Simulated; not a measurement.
# Rh3Pb3, r2SCAN +U with spin-orbit coupling: a self-consistent calculation at fixed positions

Program: an electronic-structure code (development build), plane waves with its own PAW datasets. The cell is strained, with displaced atoms. It was generated, and needn't be a real material.

## Input

Lengths are in Å, energies in eV and positions fractional. Keys for the starting density, mixing and convergence are left out.

```yaml
crystal:
  lattice:
    - [2.787437, 4.780741, 0.007431]
    - [-2.793553, 4.784272, 0.006379]
    - [0.000821, 0.006218, 4.347505]
  atoms:
    - { symbol: Rh, position: [0.513915, 0.472428, 0.027302], spin: 1, spin_axis: [0.00019, 0.00143, 1.0] }
    - { symbol: Rh, position: [0.503412, 0.011828, 0.986767], spin: 1, spin_axis: [0.00019, 0.00143, 1.0] }
    - { symbol: Rh, position: [0.986235, 0.481958, 0.992523], spin: 1, spin_axis: [0.00019, 0.00143, 1.0] }
    - { symbol: Pb, position: [0.30481, 0.348654, 0.508134] }
    - { symbol: Pb, position: [0.68869, 0.673119, 0.482697] }
    - { symbol: Pb, position: [0.978913, 0.013734, 0.007782] }
kpoints:
  mp_grid: { grid: [4, 4, 4], shift: [0.0, 0.5, 0.5] }
magnetization:
  noncollinear: true
  spin_orbit: true
scf:
  occupations: { method: fermi_dirac }
hamiltonian:
  pseudopotentials: { kind: paw_fr }
  xc: r2scan
  hubbard:
    projectors: all-electron-ortho-atomic
    sites: [{ species: Rh, l: d, u_eff: 3.6 }]
basis:
  ecutwfc: 500
```

## Result

- Free energy: -54880.9122 eV per cell, -9146.8187 eV per atom (its zero depends on the PAW datasets)
- Energy extrapolated to zero smearing: -54880.8741 eV per cell
- Valence electrons: 93
- k-points at the start of the run: 64
- Spin: spinor wavefunctions, with every site's spin moment under 0.01 μB

Electrons near each atom are the smooth valence density's integral over a sphere (radii in Å: Rh 1.40, Pb 1.40). The spheres may overlap, only waves up to 11 Å⁻¹ are summed, and the values aren't ionic charges.

| Atom | Electrons |
|---|---|
| Rh 1 | 16.61 |
| Rh 2 | 16.61 |
| Rh 3 | 16.72 |
| Pb 4 | 12.32 |
| Pb 5 | 12.30 |
| Pb 6 | 12.18 |

Eigenvalues of the Hubbard occupation matrices (spin and orbital together):

- Rh 1 4d: 0.79 0.79 0.83 0.83 0.86 0.86 0.91 0.91 0.94 0.94
- Rh 2 4d: 0.79 0.79 0.83 0.83 0.85 0.85 0.91 0.91 0.95 0.95
- Rh 3 4d: 0.79 0.79 0.83 0.83 0.86 0.86 0.91 0.91 0.94 0.94

Long-wave Fourier components of the smooth valence density, as its integral over the cell times exp(-iG·r), in electrons:

| h k l | d, Å | Re | Im |
|---|---|---|---|
| 0 1 0 | 4.823 | -14.5 | -5.26 |
| 1 0 0 | 4.818 | -11.3 | 4.02 |
| 1 1 0 | 4.782 | -16.2 | 0.86 |
| 0 0 1 | 4.348 | 30.6 | -1.63 |
| 0 1 1 | 3.231 | 6.20 | -3.19 |
| 1 0 1 | 3.231 | 3.85 | 4.80 |
| 0 1 -1 | 3.227 | 4.48 | -7.47 |
| 1 0 -1 | 3.225 | 1.15 | 2.09 |
| 1 1 1 | 3.222 | 5.69 | -3.86 |
| 1 1 -1 | 3.212 | 7.25 | 3.19 |
| 1 -1 0 | 2.791 | 9.63 | -0.18 |
| 1 2 0 | 2.770 | 10.2 | 0.36 |
| 2 1 0 | 2.767 | 10.0 | -3.20 |
| 0 2 0 | 2.412 | 25.7 | 3.39 |

This state isn't known to be the ground state.
